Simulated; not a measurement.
# Rh4Nd2, a composed functional: a self-consistent calculation at fixed positions

Program: an electronic-structure code (development build), plane waves with its own PAW datasets. The cell is a known structure type with other elements put in, at an estimated volume. It was generated, and needn't be a real material.

## Input

Lengths are in Å, energies in eV and positions fractional. Keys for the starting density, mixing and convergence are left out.

```yaml
crystal:
  lattice:
    - [0.0, 3.732938, 3.732938]
    - [3.732938, 0.0, 3.732938]
    - [3.732938, 3.732938, 0.0]
  atoms:
    - { symbol: Rh, position: [0.625, 0.625, 0.625] }
    - { symbol: Rh, position: [0.125, 0.625, 0.625] }
    - { symbol: Rh, position: [0.625, 0.625, 0.125] }
    - { symbol: Rh, position: [0.625, 0.125, 0.625] }
    - { symbol: Nd, position: [0.0, 0.0, 0.0] }
    - { symbol: Nd, position: [0.25, 0.25, 0.25] }
kpoints:
  mp_grid: { grid: [4, 4, 4], shift: [0.0, 0.0, 0.0] }
magnetization:
  spin_polarized: false
scf:
  occupations: { method: methfessel_paxton, width: 0.1555 }
  lower_state_search: "off"
hamiltonian:
  pseudopotentials: { kind: paw }
  xc: { exchange: b88, correlation: lyp }
basis:
  ecutwfc: 420
```

## Result

- Free energy: -40371.0123 eV per cell, -6728.5020 eV per atom (its zero depends on the PAW datasets)
- Energy extrapolated to zero smearing: -40371.0156 eV per cell
- Valence electrons: 96
- k-points at the start of the run: 8
- Spin: not polarised

Electrons near each atom are the smooth valence density's integral over a sphere (radii in Å: Rh 1.40, Nd 1.40). The spheres may overlap, only waves up to 11 Å⁻¹ are summed, and the values aren't ionic charges.

| Atom | Electrons |
|---|---|
| Rh 1 | 16.49 |
| Rh 2 | 16.49 |
| Rh 3 | 16.49 |
| Rh 4 | 16.49 |
| Nd 5 | 11.74 |
| Nd 6 | 11.74 |

Long-wave Fourier components of the smooth valence density, as the integral over the cell of the density times exp(-iG·r), in electrons:

| h k l | d, Å | Re | Im |
|---|---|---|---|
| 0 0 1 | 4.310 | -9.68 | 9.68 |
| 0 1 0 | 4.310 | -9.68 | 9.68 |
| 1 0 0 | 4.310 | -9.68 | 9.68 |
| 1 1 1 | 4.310 | -9.68 | -9.68 |
| 0 1 -1 | 2.640 | 10.8 | 0.00 |
| 1 0 -1 | 2.640 | 10.8 | 0.00 |
| 1 1 2 | 2.640 | 10.8 | 0.00 |
| 1 -1 0 | 2.640 | 10.8 | 0.00 |
| 1 2 1 | 2.640 | 10.8 | 0.00 |
| 2 1 1 | 2.640 | 10.8 | 0.00 |
| 0 1 2 | 2.251 | 15.3 | 15.3 |
| 0 2 1 | 2.251 | 15.3 | 15.3 |
| 1 0 2 | 2.251 | 15.3 | 15.3 |
| 1 1 -1 | 2.251 | 15.3 | -15.3 |

This state isn't known to be the ground state. Spin polarisation was switched off, and a magnetic state may lie much lower.
